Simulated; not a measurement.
# YF6Cr, a composed functional: a self-consistent calculation at fixed positions

Program: an electronic-structure code (development build), plane waves with its own PAW datasets. The cell is a known structure type with other elements put in, then strained and with its atoms displaced. It was generated, and needn't be a real material.

## Input

Lengths are in Å, energies in eV and positions fractional. Keys for the starting density, mixing and convergence are left out.

```yaml
crystal:
  lattice:
    - [3.511095, 2.036127, 2.275148]
    - [-3.503128, 2.027674, 2.270353]
    - [-0.003337, -4.058558, 2.268046]
  atoms:
    - { symbol: "Y", position: [0.491765, 0.500324, 0.508224] }
    - { symbol: F, position: [0.26392, 0.89135, 0.258808] }
    - { symbol: F, position: [0.26128, 0.271466, 0.893677] }
    - { symbol: F, position: [0.891654, 0.269517, 0.263652] }
    - { symbol: F, position: [0.748144, 0.115806, 0.7255] }
    - { symbol: F, position: [0.112296, 0.748792, 0.740368] }
    - { symbol: F, position: [0.745824, 0.727025, 0.113139] }
    - { symbol: Cr, position: [0.997849, 0.00841, 0.997515] }
kpoints:
  mp_grid: { grid: [4, 4, 4], shift: [0.0, 0.0, 0.0] }
magnetization:
  spin_polarized: false
scf:
  occupations: { method: fermi_dirac }
  lower_state_search: "off"
hamiltonian:
  pseudopotentials: { kind: paw }
  xc: { exchange: r2scan, correlation: pbesol }
basis:
  ecutwfc: 500
```

## Result

- Free energy: -12127.7434 eV per cell, -1515.9679 eV per atom (its zero depends on the PAW datasets)
- Energy extrapolated to zero smearing: -12127.5885 eV per cell
- Valence electrons: 67
- k-points at the start of the run: 36
- Spin: not polarised

Electrons near each atom are the smooth valence density's integral over a sphere (radii in Å: Y 1.40, F 0.96, Cr 1.40). The spheres may overlap, only waves up to 11 Å⁻¹ are summed, and the values aren't ionic charges.

| Atom | Electrons |
|---|---|
| Y 1 | 8.33 |
| F 2 | 6.81 |
| F 3 | 6.82 |
| F 4 | 6.81 |
| F 5 | 6.82 |
| F 6 | 6.82 |
| F 7 | 6.80 |
| Cr 8 | 16.12 |

Long-wave Fourier components of the smooth valence density, as its integral over the cell times exp(-iG·r), in electrons:

| h k l | d, Å | Re | Im |
|---|---|---|---|
| 1 0 0 | 4.543 | 12.7 | -0.30 |
| 0 0 1 | 4.537 | 11.7 | 0.26 |
| 0 1 0 | 4.532 | 11.2 | -0.74 |
| 1 0 -1 | 3.518 | 11.5 | -0.42 |
| 0 1 -1 | 3.510 | 10.4 | -0.52 |
| 1 -1 0 | 3.507 | 11.4 | 0.42 |
| 1 1 0 | 2.975 | 16.5 | -0.77 |
| 1 0 1 | 2.972 | 16.3 | -0.29 |
| 0 1 1 | 2.970 | 15.3 | 0.21 |
| 1 1 -1 | 2.782 | 13.0 | -2.30 |
| 1 -1 -1 | 2.776 | 14.1 | -1.05 |
| 1 -1 1 | 2.774 | 12.9 | 0.39 |
| 2 0 0 | 2.271 | -5.34 | 1.62 |
| 1 1 1 | 2.271 | -19.8 | 0.87 |

This state isn't known to be the ground state.
